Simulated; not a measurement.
# Sr4Cu2S8, RPBE: a self-consistent calculation at fixed positions

Program: an electronic-structure code (development build), plane waves with its own PAW datasets. The cell is disordered. It was generated, and needn't be a real material.

## Input

Lengths are in Å, energies in eV and positions fractional. Keys for the starting density, mixing and convergence are left out.

```yaml
crystal:
  lattice:
    - [7.006341, -0.020869, -0.608627]
    - [-0.103194, 7.49121, 1.045718]
    - [0.517572, 1.0288, 7.018092]
  atoms:
    - { symbol: Sr, position: [0.366511, 0.981856, 0.35642] }
    - { symbol: Sr, position: [0.934718, 0.029052, 0.630466] }
    - { symbol: Sr, position: [0.668136, 0.600507, 0.630686] }
    - { symbol: Sr, position: [0.406395, 0.58369, 0.084359] }
    - { symbol: Cu, position: [0.030661, 0.451169, 0.363232] }
    - { symbol: Cu, position: [0.845774, 0.346399, 0.045467] }
    - { symbol: S, position: [0.630724, 0.301864, 0.407726] }
    - { symbol: S, position: [0.024446, 0.022396, 0.066342] }
    - { symbol: S, position: [0.485988, 0.236482, 0.947334] }
    - { symbol: S, position: [0.109032, 0.662211, 0.605612] }
    - { symbol: S, position: [0.660111, 0.941222, 0.986144] }
    - { symbol: S, position: [0.335238, 0.98207, 0.826013] }
    - { symbol: S, position: [0.961819, 0.706499, 0.020617] }
    - { symbol: S, position: [0.138044, 0.3123, 0.815693] }
kpoints:
  mp_grid: { grid: [3, 3, 3], shift: [0.5, 0.0, 0.5] }
magnetization:
  spin_polarized: false
scf:
  occupations: { method: fermi_dirac }
  lower_state_search: "off"
hamiltonian:
  pseudopotentials: { kind: paw }
  xc: rpbe
basis:
  ecutwfc: 420
```

## Result

- Free energy: -34713.8411 eV per cell, -2479.5601 eV per atom (its zero depends on the PAW datasets)
- Energy extrapolated to zero smearing: -34713.7058 eV per cell
- Valence electrons: 126
- k-points at the start of the run: 14
- Spin: not polarised

Electrons near each atom are the smooth valence density's integral over a sphere (radii in Å: Sr 1.40, Cu 1.40, S 1.32). The spheres may overlap, only waves up to 11 Å⁻¹ are summed, and the values aren't ionic charges.

| Atom | Electrons |
|---|---|
| Sr 1 | 7.98 |
| Sr 2 | 8.01 |
| Sr 3 | 7.97 |
| Sr 4 | 8.00 |
| Cu 5 | 18.06 |
| Cu 6 | 18.06 |
| S 7 | 5.21 |
| S 8 | 5.14 |
| S 9 | 5.18 |
| S 10 | 5.18 |
| S 11 | 5.13 |
| S 12 | 5.18 |
| S 13 | 5.13 |
| S 14 | 5.08 |

Long-wave Fourier components of the smooth valence density, as its integral over the cell times exp(-iG·r), in electrons:

| h k l | d, Å | Re | Im |
|---|---|---|---|
| 0 1 0 | 7.263 | -17.1 | -15.6 |
| 1 0 0 | 7.030 | 22.5 | 7.55 |
| 0 0 1 | 6.830 | 12.2 | -8.14 |
| 0 1 1 | 5.855 | -4.77 | 5.28 |
| 1 -1 0 | 5.117 | -25.9 | 0.56 |
| 1 1 0 | 4.987 | -5.35 | -17.8 |
| 1 0 -1 | 4.912 | -2.92 | 15.7 |
| 1 0 1 | 4.885 | -5.37 | 3.52 |
| 1 -1 -1 | 4.557 | -4.88 | -20.8 |
| 1 1 1 | 4.443 | 7.38 | 1.03 |
| 0 1 -1 | 4.401 | 9.69 | -22.7 |
| 1 -1 1 | 3.751 | 2.00 | 22.7 |
| 1 1 -1 | 3.711 | 16.6 | -11.8 |
| 0 2 1 | 3.656 | -1.46 | -0.02 |

This state isn't known to be the ground state.
